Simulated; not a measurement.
# F3H4Eu2, PBE: a self-consistent calculation at fixed positions

Program: an electronic-structure code (development build), plane waves with its own PAW datasets. The cell is a crystal's, with a point defect. It was generated, and needn't be a real material.

## Input

Lengths are in Å, energies in eV and positions fractional. Keys for the starting density, mixing and convergence are left out.

```yaml
crystal:
  lattice:
    - [5.630457, 3.32918, 0.129231]
    - [-1.909608, 3.385972, 0.071768]
    - [0.039315, 0.136094, 5.214297]
  atoms:
    - { symbol: F, position: [0.164851, 0.493859, 0.766952] }
    - { symbol: F, position: [0.677067, 0.991383, 0.757914] }
    - { symbol: F, position: [0.83067, 0.514623, 0.230171] }
    - { symbol: H, position: [0.163352, 0.500461, 0.568468] }
    - { symbol: H, position: [0.667758, 0.006573, 0.562961] }
    - { symbol: H, position: [0.332339, 0.009741, 0.433721] }
    - { symbol: H, position: [0.840713, 0.499915, 0.438742] }
    - { symbol: Eu, position: [0.001769, 0.012114, 0.002075] }
    - { symbol: Eu, position: [0.495896, 0.502686, 0.000216] }
kpoints:
  mp_grid: { grid: [3, 5, 4], shift: [0.0, 0.0, 0.0] }
magnetization:
  spin_polarized: false
scf:
  occupations: { method: fermi_dirac }
  lower_state_search: "off"
hamiltonian:
  pseudopotentials: { kind: paw }
  xc: pbe
basis:
  ecutwfc: 420
```

## Result

- Free energy: -20006.3902 eV per cell, -2222.9322 eV per atom (its zero depends on the PAW datasets)
- Energy extrapolated to zero smearing: -20005.5298 eV per cell
- Valence electrons: 59
- k-points at the start of the run: 31
- Spin: not polarised

Electrons near each atom are the smooth valence density's integral over a sphere (radii in Å: F 0.96, H 0.66, Eu 1.40). The spheres may overlap, only waves up to 11 Å⁻¹ are summed, and the values aren't ionic charges.

| Atom | Electrons |
|---|---|
| F 1 | 6.81 |
| F 2 | 6.80 |
| F 3 | 6.78 |
| H 4 | 0.82 |
| H 5 | 0.86 |
| H 6 | 0.53 |
| H 7 | 0.74 |
| Eu 8 | 14.78 |
| Eu 9 | 14.75 |

Long-wave Fourier components of the smooth valence density, as its integral over the cell times exp(-iG·r), in electrons:

| h k l | d, Å | Re | Im |
|---|---|---|---|
| 1 0 0 | 6.536 | 3.65 | 5.33 |
| 0 0 1 | 5.209 | 25.8 | 6.02 |
| 1 0 1 | 4.153 | 5.37 | -2.55 |
| 1 0 -1 | 3.998 | -4.26 | 2.56 |
| 0 1 0 | 3.885 | -5.73 | -0.15 |
| 1 1 0 | 3.368 | 10.7 | 3.92 |
| 1 -1 0 | 3.311 | 12.3 | 5.77 |
| 2 0 0 | 3.268 | 10.4 | -3.97 |
| 0 1 1 | 3.170 | -0.70 | 4.70 |
| 0 1 -1 | 3.061 | -1.49 | -5.57 |
| 1 1 1 | 2.897 | 5.04 | -2.96 |
| 2 0 1 | 2.818 | 32.2 | -3.06 |
| 1 -1 -1 | 2.809 | 33.4 | 3.81 |
| 1 -1 1 | 2.780 | 3.82 | -1.19 |

This state isn't known to be the ground state.
